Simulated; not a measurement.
# Al2Cu4Mn2Zn2P2Ca, PBEsol: a self-consistent calculation at fixed positions

Program: an electronic-structure code (development build), plane waves with its own PAW datasets. The cell is a stack of two films. It was generated, and needn't be a real material.

## Input

Lengths are in Å, energies in eV and positions fractional. Keys for the starting density, mixing and convergence are left out.

```yaml
crystal:
  lattice:
    - [6.61317, -0.004162, -0.001373]
    - [-0.002684, 4.258605, -0.004144]
    - [-0.001766, -0.008265, 8.508449]
  atoms:
    - { symbol: Al, position: [0.481582, 0.501227, 0.122413] }
    - { symbol: Al, position: [0.972065, 0.934643, 0.369599] }
    - { symbol: Cu, position: [0.798237, 0.985906, 0.129381], spin: 1.0 }
    - { symbol: Cu, position: [0.267553, 0.487972, 0.356708], spin: 1.0 }
    - { symbol: Cu, position: [0.254705, 0.026025, 0.124536], spin: 1.0 }
    - { symbol: Cu, position: [0.752158, 0.504637, 0.336897], spin: 1.0 }
    - { symbol: Mn, position: [0.013232, 0.458868, 0.093134], spin: 4.5 }
    - { symbol: Mn, position: [0.488584, 0.001531, 0.360865], spin: 4.5 }
    - { symbol: Zn, position: [0.078376, 0.069791, 0.838727] }
    - { symbol: Zn, position: [0.823593, 0.024497, 0.556198] }
    - { symbol: P, position: [0.725684, 0.075837, 0.8413] }
    - { symbol: P, position: [0.21914, 0.026947, 0.569871] }
    - { symbol: Ca, position: [0.486651, 0.53199, 0.704758] }
kpoints:
  mp_grid: { grid: [3, 4, 2], shift: [0.0, 0.0, 0.0] }
magnetization:
  spin_polarized: true
scf:
  occupations: { method: gaussian, width: 0.0207 }
hamiltonian:
  pseudopotentials: { kind: paw }
  xc: pbesol
basis:
  ecutwfc: 420
```

## Result

- Free energy: -44974.1498 eV per cell, -3459.5500 eV per atom (its zero depends on the PAW datasets)
- Energy extrapolated to zero smearing: -44974.1491 eV per cell
- Valence electrons: 156
- k-points at the start of the run: 14
- Spin: collinear
- Total spin moment of the cell: about 7.5 μB

Electrons near each atom are the smooth valence density's integral over a sphere (radii in Å: Al 1.40, Cu 1.40, Mn 1.40, Zn 1.40, P 1.39, Ca 1.40). The spheres may overlap, only waves up to 11 Å⁻¹ are summed, and the values aren't ionic charges. The spin moments are the program's own, from other spheres that don't overlap.

| Atom | Electrons | Spin moment, μB |
|---|---|---|
| Al 1 | 1.97 | -0.04 |
| Al 2 | 2.79 | -0.01 |
| Cu 3 | 18.59 | 0.04 |
| Cu 4 | 18.50 | 0.04 |
| Cu 5 | 18.56 | 0.06 |
| Cu 6 | 18.57 | 0.03 |
| Mn 7 | 14.05 | 3.68 |
| Mn 8 | 14.23 | 3.45 |
| Zn 9 | 11.24 | -0.01 |
| Zn 10 | 11.53 | 0.00 |
| P 11 | 4.45 | 0.00 |
| P 12 | 4.53 | -0.01 |
| Ca 13 | 8.42 | 0.00 |

Long-wave Fourier components of the smooth valence density, as its integral over the cell times exp(-iG·r), in electrons:

| h k l | d, Å | Re | Im |
|---|---|---|---|
| 0 0 1 | 8.508 | -1.30 | -50.5 |
| 1 0 0 | 6.613 | 9.26 | 1.31 |
| 1 0 -1 | 5.223 | 22.8 | -8.41 |
| 1 0 1 | 5.220 | 22.6 | -3.58 |
| 0 1 0 | 4.259 | 17.5 | -10.9 |
| 0 0 2 | 4.254 | -11.8 | -2.31 |
| 0 1 -1 | 3.811 | 17.4 | -12.6 |
| 0 1 1 | 3.805 | 19.6 | 3.53 |
| 1 -1 0 | 3.583 | 8.42 | 11.2 |
| 1 0 -2 | 3.579 | 6.90 | 19.4 |
| 1 1 0 | 3.578 | -2.85 | -2.90 |
| 1 0 2 | 3.577 | 16.7 | -17.1 |
| 2 0 0 | 3.307 | -33.2 | 12.8 |
| 1 -1 1 | 3.303 | -3.94 | 13.7 |

This state isn't known to be the ground state.
